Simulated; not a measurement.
# BaSi2As2, r2SCANh: a self-consistent calculation at fixed positions

Program: an electronic-structure code (development build), plane waves with its own PAW datasets. The cell is a known structure type with other elements put in, then strained and with its atoms displaced. It was generated, and needn't be a real material.

## Input

Lengths are in Å, energies in eV and positions fractional. Keys for the starting density, mixing and convergence are left out.

```yaml
crystal:
  lattice:
    - [-2.934023, 2.897836, 0.010181]
    - [-0.008246, 2.9132, 6.763036]
    - [2.938308, 2.902151, 0.001181]
  atoms:
    - { symbol: Ba, position: [0.964087, 0.034627, 0.954314] }
    - { symbol: Si, position: [0.817286, 0.518977, 0.268523] }
    - { symbol: Si, position: [0.229138, 0.469315, 0.776516] }
    - { symbol: As, position: [0.629054, 0.679304, 0.629234] }
    - { symbol: As, position: [0.314065, 0.291791, 0.410528] }
kpoints:
  mp_grid: { grid: [3, 2, 3], shift: [0, 0, 0] }
magnetization:
  spin_polarized: false
scf:
  occupations: { method: fermi_dirac }
hamiltonian:
  pseudopotentials: { kind: paw }
  xc: r2scanh
basis:
  ecutwfc: 500
```

## Result

The hybrid ran on the mesh above. Its free energy and density were then corrected to a 5×3×5 mesh, by adding the change that an r2SCAN run showed between the two meshes.

- Free energy: -16969.8904 eV per cell, -3393.9781 eV per atom (its zero depends on the PAW datasets)
- Valence electrons: 48
- k-points at the start of the run: 10
- Spin: not polarised

Electrons near each atom are the smooth valence density's integral over a sphere (radii in Å: Ba 1.40, Si 1.40, As 1.40). The spheres may overlap, only waves up to 11 Å⁻¹ are summed, and the values aren't ionic charges.

| Atom | Electrons |
|---|---|
| Ba 1 | 7.37 |
| Si 2 | 3.79 |
| Si 3 | 3.62 |
| As 4 | 14.35 |
| As 5 | 14.53 |

Long-wave Fourier components of the smooth valence density, as its integral over the cell times exp(-iG·r), in electrons:

| h k l | d, Å | Re | Im |
|---|---|---|---|
| 0 1 0 | 6.757 | -8.10 | -2.77 |
| 0 1 1 | 3.950 | -2.08 | 0.64 |
| 1 1 0 | 3.949 | -10.0 | -3.48 |
| 0 0 1 | 3.949 | -13.1 | 3.65 |
| 1 0 0 | 3.938 | -6.69 | -1.36 |
| 0 2 0 | 3.379 | -9.92 | -4.58 |
| 1 2 0 | 3.049 | 22.8 | 6.07 |
| 0 2 1 | 3.045 | 23.1 | 0.68 |
| 0 1 -1 | 3.043 | 19.6 | 2.00 |
| 1 -1 0 | 3.034 | 22.6 | 3.21 |
| 1 0 -1 | 2.936 | 19.5 | 5.52 |
| 1 1 1 | 2.900 | 20.3 | 4.12 |
| 1 1 -1 | 2.696 | 3.12 | -0.96 |
| 1 -1 -1 | 2.690 | -6.94 | -2.05 |

This state isn't known to be the ground state.
